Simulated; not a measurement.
# Ir2LiO6Ag3, PBE: a self-consistent calculation at fixed positions

Program: an electronic-structure code (development build), plane waves with its own PAW datasets. The cell matches entry 7700108 of the Crystallography Open Database, at 1.020 times its volume per atom.

## Input

Lengths are in Å, energies in eV and positions fractional. Keys for the starting density, mixing and convergence are left out.

```yaml
crystal:
  lattice:
    - [2.661017, 4.605628, 0.0]
    - [2.661017, -4.605628, 0.0]
    - [1.811588, 0.0, -6.290817]
  atoms:
    - { symbol: Ir, position: [0.3339, 0.6661, 0.0] }
    - { symbol: Ir, position: [0.6661, 0.3339, 0.0] }
    - { symbol: Li, position: [0.0, 0.0, 0.0] }
    - { symbol: O, position: [0.405, 0.405, 0.81] }
    - { symbol: O, position: [0.595, 0.595, 0.19] }
    - { symbol: O, position: [0.727, 0.063, 0.834] }
    - { symbol: O, position: [0.937, 0.273, 0.166] }
    - { symbol: O, position: [0.273, 0.937, 0.166] }
    - { symbol: O, position: [0.063, 0.727, 0.834] }
    - { symbol: Ag, position: [0.832, 0.168, 0.5] }
    - { symbol: Ag, position: [0.168, 0.832, 0.5] }
    - { symbol: Ag, position: [0.5, 0.5, 0.5] }
kpoints:
  mp_grid: { grid: [4, 4, 3], shift: [0.5, 0.5, 0.0] }
magnetization:
  spin_polarized: false
scf:
  occupations: { method: fermi_dirac }
  lower_state_search: "off"
hamiltonian:
  pseudopotentials: { kind: paw }
  xc: pbe
basis:
  ecutwfc: 420
```

## Result

- Free energy: -50244.2320 eV per cell, -4187.0193 eV per atom (its zero depends on the PAW datasets)
- Energy extrapolated to zero smearing: -50244.0907 eV per cell
- Valence electrons: 130
- k-points at the start of the run: 16
- Spin: not polarised

Electrons near each atom are the smooth valence density's integral over a sphere (radii in Å: Ir 1.40, Li 1.40, O 0.95, Ag 1.40). The spheres may overlap, only waves up to 11 Å⁻¹ are summed, and the values aren't ionic charges.

| Atom | Electrons |
|---|---|
| Ir 1 | 16.09 |
| Ir 2 | 16.09 |
| Li 3 | 3.44 |
| O 4 | 5.65 |
| O 5 | 5.65 |
| O 6 | 5.65 |
| O 7 | 5.65 |
| O 8 | 5.65 |
| O 9 | 5.65 |
| Ag 10 | 18.07 |
| Ag 11 | 18.07 |
| Ag 12 | 18.36 |

Long-wave Fourier components of the smooth valence density, as its integral over the cell times exp(-iG·r), in electrons:

| h k l | d, Å | Re | Im |
|---|---|---|---|
| 0 0 1 | 6.291 | -3.73 | 0.00 |
| 1 -1 0 | 4.606 | -11.4 | 0.00 |
| 0 1 0 | 4.471 | -11.4 | 0.00 |
| 1 0 0 | 4.471 | -11.4 | 0.00 |
| 0 1 1 | 4.149 | -9.14 | 0.00 |
| 1 0 1 | 4.149 | -9.14 | 0.00 |
| 1 -1 1 | 3.716 | -10.4 | 0.00 |
| 1 -1 -1 | 3.716 | -10.4 | 0.00 |
| 0 1 -1 | 3.288 | -7.69 | 0.00 |
| 1 0 -1 | 3.288 | -7.69 | 0.00 |
| 0 0 2 | 3.145 | 45.9 | 0.00 |
| 0 1 2 | 2.927 | -7.23 | 0.00 |
| 1 0 2 | 2.927 | -7.23 | 0.00 |
| 1 1 1 | 2.637 | -32.4 | 0.00 |

This state isn't known to be the ground state.
